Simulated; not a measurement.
# Zr2Pd6Si6, a composed functional: a self-consistent calculation at fixed positions

Program: an electronic-structure code (development build), plane waves with its own PAW datasets. The cell is strained, with displaced atoms. It was generated, and needn't be a real material.

## Input

Lengths are in Å, energies in eV and positions fractional. Keys for the starting density, mixing and convergence are left out.

```yaml
crystal:
  lattice:
    - [3.703661, -0.00068, 0.004844]
    - [1.853218, -7.528495, -0.039732]
    - [-0.008944, -0.038161, -6.81918]
  atoms:
    - { symbol: Zr, position: [0.991119, 0.979096, 0.739485] }
    - { symbol: Zr, position: [0.999666, 0.963042, 0.254221] }
    - { symbol: Pd, position: [0.16564, 0.651471, 0.496104] }
    - { symbol: Pd, position: [0.816646, 0.364722, 0.990404] }
    - { symbol: Pd, position: [0.867547, 0.340096, 0.537958] }
    - { symbol: Pd, position: [0.178911, 0.674215, 0.00732] }
    - { symbol: Pd, position: [0.720262, 0.693378, 0.765388] }
    - { symbol: Pd, position: [0.295137, 0.330763, 0.252512] }
    - { symbol: Si, position: [0.350334, 0.136737, 0.942012] }
    - { symbol: Si, position: [0.564387, 0.869973, 0.441658] }
    - { symbol: Si, position: [0.595767, 0.861513, 0.036114] }
    - { symbol: Si, position: [0.432814, 0.126784, 0.556083] }
    - { symbol: Si, position: [0.287624, 0.451191, 0.766848] }
    - { symbol: Si, position: [0.753699, 0.527058, 0.241576] }
kpoints:
  mp_grid: { grid: [5, 3, 3], shift: [0.5, 0.5, 0.0] }
magnetization:
  spin_polarized: false
scf:
  occupations: { method: fermi_dirac }
  lower_state_search: "off"
hamiltonian:
  pseudopotentials: { kind: paw }
  xc: { exchange: r2scan, correlation: pbe }
basis:
  ecutwfc: 500
```

## Result

- Free energy: -54136.7266 eV per cell, -3866.9090 eV per atom (its zero depends on the PAW datasets)
- Energy extrapolated to zero smearing: -54136.6497 eV per cell
- Valence electrons: 156
- k-points at the start of the run: 23
- Spin: not polarised

Electrons near each atom are the smooth valence density's integral over a sphere (radii in Å: Zr 1.40, Pd 1.40, Si 1.40). The spheres may overlap, only waves up to 11 Å⁻¹ are summed, and the values aren't ionic charges.

| Atom | Electrons |
|---|---|
| Zr 1 | 10.52 |
| Zr 2 | 10.60 |
| Pd 3 | 17.75 |
| Pd 4 | 17.95 |
| Pd 5 | 17.71 |
| Pd 6 | 18.03 |
| Pd 7 | 18.07 |
| Pd 8 | 17.83 |
| Si 9 | 4.00 |
| Si 10 | 4.40 |
| Si 11 | 4.54 |
| Si 12 | 4.23 |
| Si 13 | 3.92 |
| Si 14 | 4.18 |

Long-wave Fourier components of the smooth valence density, as its integral over the cell times exp(-iG·r), in electrons:

| h k l | d, Å | Re | Im |
|---|---|---|---|
| 0 1 0 | 7.528 | -27.9 | 6.36 |
| 0 0 1 | 6.819 | 1.37 | 3.97 |
| 0 1 1 | 5.082 | -20.5 | 4.29 |
| 0 1 -1 | 5.026 | 16.4 | 3.09 |
| 0 2 0 | 3.764 | -20.7 | 10.4 |
| 1 1 0 | 3.597 | 8.94 | 2.82 |
| 1 0 0 | 3.596 | 29.1 | -1.14 |
| 0 0 2 | 3.409 | 12.5 | -2.04 |
| 0 2 1 | 3.311 | 15.5 | -1.44 |
| 0 2 -1 | 3.280 | -17.7 | 5.44 |
| 1 0 -1 | 3.188 | 20.0 | 0.28 |
| 1 1 1 | 3.182 | 19.3 | -3.41 |
| 1 1 -1 | 3.181 | -13.9 | -1.10 |
| 1 0 1 | 3.174 | -28.4 | 5.57 |

This state isn't known to be the ground state.
